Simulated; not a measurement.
# Rh2CoSn, BLYP: a self-consistent calculation at fixed positions

Program: an electronic-structure code (development build), plane waves with its own PAW datasets. The cell is a known structure type with other elements put in, at an estimated volume. It was generated, and needn't be a real material.

## Input

Lengths are in Å, energies in eV and positions fractional. Keys for the starting density, mixing and convergence are left out.

```yaml
crystal:
  lattice:
    - [0.0, 3.048799, 3.048799]
    - [3.048799, 0.0, 3.048799]
    - [3.048799, 3.048799, 0.0]
  atoms:
    - { symbol: Rh, position: [0.25, 0.25, 0.25] }
    - { symbol: Rh, position: [0.75, 0.75, 0.75] }
    - { symbol: Co, position: [0.0, 0.0, 0.0] }
    - { symbol: Sn, position: [0.5, 0.5, 0.5] }
kpoints:
  mp_grid: { grid: [5, 5, 5], shift: [0.0, 0.0, 0.0] }
magnetization:
  spin_polarized: false
scf:
  occupations: { method: fermi_dirac, width: 0.0556 }
  lower_state_search: "off"
hamiltonian:
  pseudopotentials: { kind: paw }
  xc: blyp
basis:
  ecutwfc: 420
```

## Result

- Free energy: -24008.6146 eV per cell, -6002.1536 eV per atom (its zero depends on the PAW datasets)
- Energy extrapolated to zero smearing: -24008.5770 eV per cell
- Valence electrons: 65
- k-points at the start of the run: 10
- Spin: not polarised

Electrons near each atom are the smooth valence density's integral over a sphere (radii in Å: Rh 1.40, Co 1.39, Sn 1.40). The spheres may overlap, only waves up to 11 Å⁻¹ are summed, and the values aren't ionic charges.

| Atom | Electrons |
|---|---|
| Rh 1 | 16.53 |
| Rh 2 | 16.53 |
| Co 3 | 16.70 |
| Sn 4 | 12.68 |

Long-wave Fourier components of the smooth valence density, as the integral over the cell of the density times exp(-iG·r), in electrons:

| h k l | d, Å | Re | Im |
|---|---|---|---|
| 0 0 1 | 3.520 | 4.36 | 0.00 |
| 0 1 0 | 3.520 | 4.36 | 0.00 |
| 1 0 0 | 3.520 | 4.36 | 0.00 |
| 1 1 1 | 3.520 | 4.36 | 0.00 |
| 0 1 1 | 3.049 | -0.78 | 0.00 |
| 1 0 1 | 3.049 | -0.78 | 0.00 |
| 1 1 0 | 3.049 | -0.78 | 0.00 |
| 0 1 -1 | 2.156 | 30.9 | 0.00 |
| 1 0 -1 | 2.156 | 30.9 | 0.00 |
| 1 1 2 | 2.156 | 30.9 | 0.00 |
| 1 2 1 | 2.156 | 30.9 | 0.00 |
| 1 -1 0 | 2.156 | 30.9 | 0.00 |
| 2 1 1 | 2.156 | 30.9 | 0.00 |
| 1 1 -1 | 1.839 | 4.28 | 0.00 |

This state isn't known to be the ground state. Spin polarisation was switched off, and a magnetic state may lie much lower.
